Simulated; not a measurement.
# Ni2OsSe2Mg2, PBE: a self-consistent calculation at fixed positions

Program: an electronic-structure code (development build), plane waves with its own PAW datasets. The cell is a crystal's, with a point defect. It was generated, and needn't be a real material.

## Input

Lengths are in Å, energies in eV and positions fractional. Keys for the starting density, mixing and convergence are left out.

```yaml
crystal:
  lattice:
    - [2.558356, 4.411445, -0.025739]
    - [-2.577729, 4.422631, 0.013421]
    - [-0.026743, -2.950722, 4.324022]
  atoms:
    - { symbol: Ni, position: [0.053956, 0.980873, 0.528495] }
    - { symbol: Ni, position: [0.544784, 0.990374, 0.514897] }
    - { symbol: Os, position: [0.984786, 0.467687, 0.478635] }
    - { symbol: Se, position: [0.295836, 0.300977, 0.852172] }
    - { symbol: Se, position: [0.72035, 0.711394, 0.178075] }
    - { symbol: Mg, position: [0.439715, 0.495142, 0.429201] }
    - { symbol: Mg, position: [0.083118, 0.982959, 0.057579] }
kpoints:
  mp_grid: { grid: [4, 4, 4], shift: [0.0, 0.0, 0.0] }
magnetization:
  spin_polarized: false
scf:
  occupations: { method: fermi_dirac, width: 0.1319 }
  lower_state_search: "off"
hamiltonian:
  pseudopotentials: { kind: paw }
  xc: pbe
total_charge: 1
basis:
  ecutwfc: 420
```

## Result

- Free energy: -37860.4815 eV per cell, -5408.6402 eV per atom (its zero depends on the PAW datasets)
- Energy extrapolated to zero smearing: -37860.3704 eV per cell
- Valence electrons: 103
- k-points at the start of the run: 36
- Spin: not polarised

Electrons near each atom are the smooth valence density's integral over a sphere (radii in Å: Ni 1.38, Os 1.40, Se 1.40, Mg 1.40). The spheres may overlap, only waves up to 11 Å⁻¹ are summed, and the values aren't ionic charges.

| Atom | Electrons |
|---|---|
| Ni 1 | 18.40 |
| Ni 2 | 18.66 |
| Os 3 | 16.03 |
| Se 4 | 16.07 |
| Se 5 | 16.47 |
| Mg 6 | 9.43 |
| Mg 7 | 9.31 |

Long-wave Fourier components of the smooth valence density, as its integral over the cell times exp(-iG·r), in electrons:

| h k l | d, Å | Re | Im |
|---|---|---|---|
| 0 0 1 | 4.319 | -29.1 | -5.15 |
| 0 1 0 | 4.223 | 12.0 | 1.27 |
| 1 1 -1 | 4.184 | 10.8 | 0.45 |
| 1 0 0 | 4.174 | 4.99 | -6.47 |
| 1 0 -1 | 3.683 | -18.7 | -2.71 |
| 0 1 -1 | 3.647 | -27.1 | -6.83 |
| 1 1 0 | 3.645 | -17.2 | -1.36 |
| 0 1 1 | 2.634 | 7.62 | 3.25 |
| 1 1 -2 | 2.616 | 20.8 | 2.65 |
| 1 0 1 | 2.597 | 15.6 | -2.31 |
| 1 -1 0 | 2.568 | 22.8 | -2.34 |
| 1 2 -1 | 2.559 | 24.9 | -4.85 |
| 2 1 -1 | 2.550 | 14.9 | 9.24 |
| 1 0 -2 | 2.252 | -6.27 | 2.69 |

This state isn't known to be the ground state.
